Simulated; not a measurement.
# Co2S8Ag4, r2SCAN: a self-consistent calculation at fixed positions

Program: an electronic-structure code (development build), plane waves with its own PAW datasets. The cell is a known structure type with other elements put in, at an estimated volume. It was generated, and needn't be a real material.

## Input

Lengths are in Å, energies in eV and positions fractional. Keys for the starting density, mixing and convergence are left out.

```yaml
crystal:
  lattice:
    - [0.0, 5.28293512, 5.28293512]
    - [5.28293512, 0.0, 5.28293512]
    - [5.28293512, 5.28293512, 0.0]
  atoms:
    - { symbol: Co, position: [0.0, 0.0, 0.0] }
    - { symbol: Co, position: [0.25, 0.25, 0.25] }
    - { symbol: S, position: [0.375, 0.375, 0.375] }
    - { symbol: S, position: [0.375, 0.875, 0.875] }
    - { symbol: S, position: [0.375, 0.375, 0.875] }
    - { symbol: S, position: [0.875, 0.375, 0.875] }
    - { symbol: S, position: [0.875, 0.375, 0.375] }
    - { symbol: S, position: [0.875, 0.875, 0.875] }
    - { symbol: S, position: [0.375, 0.875, 0.375] }
    - { symbol: S, position: [0.875, 0.875, 0.375] }
    - { symbol: Ag, position: [0.125, 0.625, 0.625] }
    - { symbol: Ag, position: [0.625, 0.625, 0.125] }
    - { symbol: Ag, position: [0.625, 0.125, 0.625] }
    - { symbol: Ag, position: [0.625, 0.625, 0.625] }
kpoints:
  mp_grid: { grid: [3, 3, 3], shift: [0.0, 0.0, 0.0] }
magnetization:
  spin_polarized: false
scf:
  occupations: { method: fermi_dirac }
  lower_state_search: "off"
hamiltonian:
  pseudopotentials: { kind: paw }
  xc: r2scan
basis:
  ecutwfc: 500
```

## Result

- Free energy: -47923.6317 eV per cell, -3423.1165 eV per atom (its zero depends on the PAW datasets)
- Energy extrapolated to zero smearing: -47923.3681 eV per cell
- Valence electrons: 158
- k-points at the start of the run: 4
- Spin: not polarised

Electrons near each atom are the smooth valence density's integral over a sphere (radii in Å: Co 1.39, S 1.32, Ag 1.40). The spheres may overlap, only waves up to 11 Å⁻¹ are summed, and the values aren't ionic charges.

| Atom | Electrons |
|---|---|
| Co 1 | 16.54 |
| Co 2 | 16.54 |
| S 3 | 5.17 |
| S 4 | 5.17 |
| S 5 | 5.17 |
| S 6 | 5.17 |
| S 7 | 5.17 |
| S 8 | 5.17 |
| S 9 | 5.17 |
| S 10 | 5.17 |
| Ag 11 | 17.96 |
| Ag 12 | 17.96 |
| Ag 13 | 17.96 |
| Ag 14 | 17.96 |

Long-wave Fourier components of the smooth valence density, as its integral over the cell times exp(-iG·r), in electrons:

| h k l | d, Å | Re | Im |
|---|---|---|---|
| 0 1 0 | 6.100 | -8.39 | 8.39 |
| 1 0 0 | 6.100 | -8.39 | 8.39 |
| 1 1 1 | 6.100 | -8.39 | -8.39 |
| 0 0 1 | 6.100 | -8.39 | 8.39 |
| 1 -1 0 | 3.736 | 27.3 | 0.00 |
| 1 2 1 | 3.736 | 27.3 | 0.00 |
| 2 1 1 | 3.736 | 27.3 | 0.00 |
| 0 1 -1 | 3.736 | 27.3 | 0.00 |
| 1 0 -1 | 3.736 | 27.3 | 0.00 |
| 1 1 2 | 3.736 | 27.3 | 0.00 |
| 0 2 1 | 3.186 | 31.4 | 31.4 |
| 1 -1 1 | 3.186 | 31.4 | -31.4 |
| 1 -1 -1 | 3.186 | 31.4 | 31.4 |
| 2 0 1 | 3.186 | 31.4 | 31.4 |

This state isn't known to be the ground state.
